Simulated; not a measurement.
# Y2CdPb, r2SCAN: a self-consistent calculation at fixed positions

Program: an electronic-structure code (development build), plane waves with its own PAW datasets. The cell is a known structure type with other elements put in, then strained and with its atoms displaced. It was generated, and needn't be a real material.

## Input

Lengths are in Å, energies in eV and positions fractional. Keys for the starting density, mixing and convergence are left out.

```yaml
crystal:
  lattice:
    - [-0.044678, 3.975801, 4.046748]
    - [3.865166, -0.011283, 4.013353]
    - [3.848227, 3.925467, 0.005656]
  atoms:
    - { symbol: "Y", position: [0.484041, 0.527109, 0.533214] }
    - { symbol: Cd, position: [0.767067, 0.7423, 0.731912] }
    - { symbol: Pb, position: [0.001617, 0.971695, 0.983934] }
    - { symbol: "Y", position: [0.285535, 0.226275, 0.249483] }
kpoints:
  mp_grid: { grid: [4, 4, 4], shift: [0.5, 0.0, 0.5] }
magnetization:
  spin_polarized: false
scf:
  occupations: { method: fermi_dirac }
  lower_state_search: "off"
hamiltonian:
  pseudopotentials: { kind: paw }
  xc: r2scan
basis:
  ecutwfc: 500
```

## Result

- Free energy: -27908.0957 eV per cell, -6977.0239 eV per atom (its zero depends on the PAW datasets)
- Energy extrapolated to zero smearing: -27908.0188 eV per cell
- Valence electrons: 56
- k-points at the start of the run: 32
- Spin: not polarised

Electrons near each atom are the smooth valence density's integral over a sphere (radii in Å: Y 1.40, Cd 1.40, Pb 1.40). The spheres may overlap, only waves up to 11 Å⁻¹ are summed, and the values aren't ionic charges.

| Atom | Electrons |
|---|---|
| Y 1 | 8.81 |
| Cd 2 | 18.67 |
| Pb 3 | 12.03 |
| Y 4 | 8.81 |

Long-wave Fourier components of the smooth valence density, as its integral over the cell times exp(-iG·r), in electrons:

| h k l | d, Å | Re | Im |
|---|---|---|---|
| 1 0 0 | 4.614 | 3.05 | 8.30 |
| 0 1 0 | 4.563 | 3.23 | 12.3 |
| 1 1 1 | 4.544 | 4.32 | -4.22 |
| 0 0 1 | 4.536 | 1.21 | 11.6 |
| 1 1 0 | 4.027 | -6.28 | 2.59 |
| 1 0 1 | 3.956 | -6.08 | 1.53 |
| 0 1 1 | 3.879 | -6.71 | -3.46 |
| 2 1 1 | 2.836 | 29.2 | -1.17 |
| 0 1 -1 | 2.808 | 29.1 | 0.57 |
| 1 0 -1 | 2.803 | 28.5 | -3.18 |
| 1 -1 0 | 2.791 | 28.3 | -3.71 |
| 1 2 1 | 2.784 | 27.8 | 2.59 |
| 1 1 2 | 2.748 | 27.5 | 2.05 |
| 2 1 0 | 2.431 | 0.98 | -6.60 |

This state isn't known to be the ground state.
